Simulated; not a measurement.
# Na8C8, a composed functional: a self-consistent calculation at fixed positions

Program: an electronic-structure code (development build), plane waves with its own PAW datasets. The cell matches entry 7220794 of the Crystallography Open Database, at 1.001 times its volume per atom.

## Input

Lengths are in Å, energies in eV and positions fractional. Keys for the starting density, mixing and convergence are left out.

```yaml
crystal:
  lattice:
    - [0.0, 6.552675, 0.0]
    - [6.552675, 0.0, 0.0]
    - [3.276338, 3.276338, -6.387133]
  atoms:
    - { symbol: Na, position: [0.25, 0.43997, 0.5] }
    - { symbol: Na, position: [0.43997, 0.75, 0.0] }
    - { symbol: Na, position: [0.75, 0.06003, 0.5] }
    - { symbol: Na, position: [0.06003, 0.25, 0.0] }
    - { symbol: Na, position: [0.75, 0.56003, 0.5] }
    - { symbol: Na, position: [0.56003, 0.25, 0.0] }
    - { symbol: Na, position: [0.25, 0.93997, 0.5] }
    - { symbol: Na, position: [0.93997, 0.75, 0.0] }
    - { symbol: C, position: [0.43779, 0.18779, 0.75] }
    - { symbol: C, position: [0.18779, 0.31221, 0.25] }
    - { symbol: C, position: [0.31221, 0.06221, 0.75] }
    - { symbol: C, position: [0.06221, 0.43779, 0.25] }
    - { symbol: C, position: [0.56221, 0.81221, 0.25] }
    - { symbol: C, position: [0.81221, 0.68779, 0.75] }
    - { symbol: C, position: [0.68779, 0.93779, 0.25] }
    - { symbol: C, position: [0.93779, 0.56221, 0.75] }
kpoints:
  mp_grid: { grid: [3, 3, 3], shift: [0.0, 0.0, 0.0] }
magnetization:
  spin_polarized: false
scf:
  occupations: { method: fermi_dirac }
  lower_state_search: "off"
hamiltonian:
  pseudopotentials: { kind: paw }
  xc: { exchange: { pbe: 0.61, rpw86: 0.39 }, correlation: lyp }
basis:
  ecutwfc: 420
```

## Result

- Free energy: -13944.9426 eV per cell, -871.5589 eV per atom (its zero depends on the PAW datasets)
- Energy extrapolated to zero smearing: -13944.9426 eV per cell
- Valence electrons: 104
- k-points at the start of the run: 6
- Spin: not polarised

Electrons near each atom are the smooth valence density's integral over a sphere (radii in Å: Na 1.40, C 1.06). The spheres may overlap, only waves up to 11 Å⁻¹ are summed, and the values aren't ionic charges.

| Atom | Electrons |
|---|---|
| Na 1 | 8.34 |
| Na 2 | 8.34 |
| Na 3 | 8.34 |
| Na 4 | 8.34 |
| Na 5 | 8.34 |
| Na 6 | 8.34 |
| Na 7 | 8.34 |
| Na 8 | 8.34 |
| C 9 | 4.47 |
| C 10 | 4.47 |
| C 11 | 4.47 |
| C 12 | 4.47 |
| C 13 | 4.47 |
| C 14 | 4.47 |
| C 15 | 4.47 |
| C 16 | 4.47 |

Long-wave Fourier components of the smooth valence density, as its integral over the cell times exp(-iG·r), in electrons:

| h k l | d, Å | Re | Im |
|---|---|---|---|
| 1 1 2 | 3.751 | 20.3 | 0.00 |
| 1 1 0 | 3.751 | -20.3 | 0.00 |
| 1 -1 1 | 3.751 | 20.3 | 0.00 |
| 1 -1 -1 | 3.751 | -20.3 | 0.00 |
| 0 2 1 | 3.276 | -33.3 | 0.00 |
| 2 0 1 | 3.276 | 33.3 | 0.00 |
| 0 0 2 | 3.194 | 33.5 | 0.00 |
| 0 2 2 | 2.915 | -7.17 | 0.00 |
| 2 0 2 | 2.915 | -7.17 | 0.00 |
| 0 2 0 | 2.915 | -7.17 | 0.00 |
| 2 0 0 | 2.915 | -7.17 | 0.00 |
| 1 2 1 | 2.856 | -14.1 | 0.00 |
| 1 2 2 | 2.856 | 14.1 | 0.00 |
| 1 -2 0 | 2.856 | -14.1 | 0.00 |

This state isn't known to be the ground state.
